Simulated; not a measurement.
# Cr2Zr4F8, PBE: a self-consistent calculation at fixed positions

Program: an electronic-structure code (development build), plane waves with its own PAW datasets. The cell is a known structure type with other elements put in, then strained and with its atoms displaced. It was generated, and needn't be a real material.

## Input

Lengths are in Å, energies in eV and positions fractional. Keys for the starting density, mixing and convergence are left out.

```yaml
crystal:
  lattice:
    - [3.263799, -0.029896, 0.018564]
    - [-0.085269, 9.301199, -0.178537]
    - [-0.243214, -0.103272, 5.430223]
  atoms:
    - { symbol: Cr, position: [0.932934, 0.003597, 0.022175] }
    - { symbol: Cr, position: [0.965156, 0.482042, 0.535415] }
    - { symbol: Zr, position: [0.540238, 0.181132, 0.417241] }
    - { symbol: Zr, position: [0.473301, 0.672793, 0.061248] }
    - { symbol: Zr, position: [0.389936, 0.798701, 0.557125] }
    - { symbol: Zr, position: [0.550776, 0.320872, 0.903811] }
    - { symbol: F, position: [0.558358, 0.455284, 0.252642] }
    - { symbol: F, position: [0.435396, 0.944456, 0.271062] }
    - { symbol: F, position: [0.439132, 0.55607, 0.748333] }
    - { symbol: F, position: [0.565028, 0.048918, 0.764978] }
    - { symbol: F, position: [0.005488, 0.171197, 0.137559] }
    - { symbol: F, position: [0.971503, 0.694409, 0.379604] }
    - { symbol: F, position: [0.962131, 0.81599, 0.8831] }
    - { symbol: F, position: [0.987571, 0.313708, 0.632946] }
kpoints:
  mp_grid: { grid: [6, 2, 4], shift: [0.0, 0.0, 0.0] }
magnetization:
  spin_polarized: false
scf:
  occupations: { method: fermi_dirac }
  lower_state_search: "off"
hamiltonian:
  pseudopotentials: { kind: paw }
  xc: pbe
basis:
  ecutwfc: 420
```

## Result

- Free energy: -29946.4389 eV per cell, -2139.0313 eV per atom (its zero depends on the PAW datasets)
- Energy extrapolated to zero smearing: -29946.1645 eV per cell
- Valence electrons: 132
- k-points at the start of the run: 28
- Spin: not polarised

Electrons near each atom are the smooth valence density's integral over a sphere (radii in Å: Cr 1.40, Zr 1.40, F 0.96). The spheres may overlap, only waves up to 11 Å⁻¹ are summed, and the values aren't ionic charges.

| Atom | Electrons |
|---|---|
| Cr 1 | 14.80 |
| Cr 2 | 14.49 |
| Zr 3 | 10.32 |
| Zr 4 | 10.36 |
| Zr 5 | 10.60 |
| Zr 6 | 10.32 |
| F 7 | 6.75 |
| F 8 | 6.77 |
| F 9 | 6.83 |
| F 10 | 6.76 |
| F 11 | 6.92 |
| F 12 | 6.87 |
| F 13 | 6.80 |
| F 14 | 6.97 |

Long-wave Fourier components of the smooth valence density, as its integral over the cell times exp(-iG·r), in electrons:

| h k l | d, Å | Re | Im |
|---|---|---|---|
| 0 1 0 | 9.295 | -0.92 | -0.43 |
| 0 0 1 | 5.428 | -0.79 | 1.25 |
| 0 1 -1 | 4.768 | 16.1 | 6.99 |
| 0 2 0 | 4.647 | 3.35 | -0.34 |
| 0 1 1 | 4.611 | 18.3 | -5.65 |
| 0 2 -1 | 3.599 | 11.6 | -3.36 |
| 0 2 1 | 3.465 | -4.96 | -3.94 |
| 1 0 0 | 3.261 | -3.79 | 7.21 |
| 0 3 0 | 3.098 | 0.84 | -6.39 |
| 1 -1 0 | 3.096 | -7.23 | 1.83 |
| 1 1 0 | 3.058 | 10.6 | 0.06 |
| 1 0 -1 | 2.845 | -0.58 | 3.95 |
| 1 0 1 | 2.748 | -1.07 | 5.50 |
| 0 3 -1 | 2.737 | 21.5 | 1.83 |

This state isn't known to be the ground state.
